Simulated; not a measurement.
# S2KAu2, a composed functional: a self-consistent calculation at fixed positions

Program: an electronic-structure code (development build), plane waves with its own PAW datasets. The cell is a known structure type with other elements put in, then strained and with its atoms displaced. It was generated, and needn't be a real material.

## Input

Lengths are in Å, energies in eV and positions fractional. Keys for the starting density, mixing and convergence are left out.

```yaml
crystal:
  lattice:
    - [0.009719, 3.927002, 0.000424]
    - [3.961127, 0.009719, 0.030179]
    - [1.934359, 1.967643, -6.805629]
  atoms:
    - { symbol: S, position: [0.381989, 0.370277, 0.264403] }
    - { symbol: S, position: [0.605975, 0.637573, 0.739235] }
    - { symbol: K, position: [0.011184, 0.995366, 0.001797] }
    - { symbol: Au, position: [0.74186, 0.284918, 0.511776] }
    - { symbol: Au, position: [0.226208, 0.743476, 0.507224] }
kpoints:
  mp_grid: { grid: [5, 5, 3], shift: [0.5, 0.5, 0.5] }
magnetization:
  spin_polarized: false
scf:
  occupations: { method: fermi_dirac, width: 0.0149 }
  lower_state_search: "off"
hamiltonian:
  pseudopotentials: { kind: paw }
  xc: { exchange: b88, correlation: pbe }
basis:
  ecutwfc: 420
```

## Result

- Free energy: -29734.5402 eV per cell, -5946.9080 eV per atom (its zero depends on the PAW datasets)
- Energy extrapolated to zero smearing: -29734.5375 eV per cell
- Valence electrons: 59
- k-points at the start of the run: 38
- Spin: not polarised

Electrons near each atom are the smooth valence density's integral over a sphere (radii in Å: S 1.32, K 1.40, Au 1.40). The spheres may overlap, only waves up to 11 Å⁻¹ are summed, and the values aren't ionic charges.

| Atom | Electrons |
|---|---|
| S 1 | 5.30 |
| S 2 | 5.39 |
| K 3 | 7.84 |
| Au 4 | 18.02 |
| Au 5 | 18.01 |

Long-wave Fourier components of the smooth valence density, as its integral over the cell times exp(-iG·r), in electrons:

| h k l | d, Å | Re | Im |
|---|---|---|---|
| 0 0 1 | 6.820 | -27.3 | 1.95 |
| 0 1 0 | 3.819 | -2.42 | 0.61 |
| 0 1 1 | 3.788 | 5.01 | -0.29 |
| 1 0 0 | 3.774 | 1.88 | -0.52 |
| 1 0 1 | 3.773 | 0.02 | -0.65 |
| 0 0 2 | 3.410 | 25.0 | -3.08 |
| 0 1 -1 | 3.009 | 11.8 | 0.06 |
| 1 0 -1 | 2.972 | 7.68 | -0.24 |
| 1 0 2 | 2.972 | 11.1 | -0.44 |
| 0 1 2 | 2.965 | 5.23 | 0.60 |
| 1 1 1 | 2.796 | -12.3 | 0.81 |
| 1 -1 0 | 2.782 | -12.2 | -4.30 |
| 1 1 0 | 2.596 | 24.5 | 0.05 |
| 1 -1 1 | 2.585 | 23.5 | 2.10 |

This state isn't known to be the ground state.
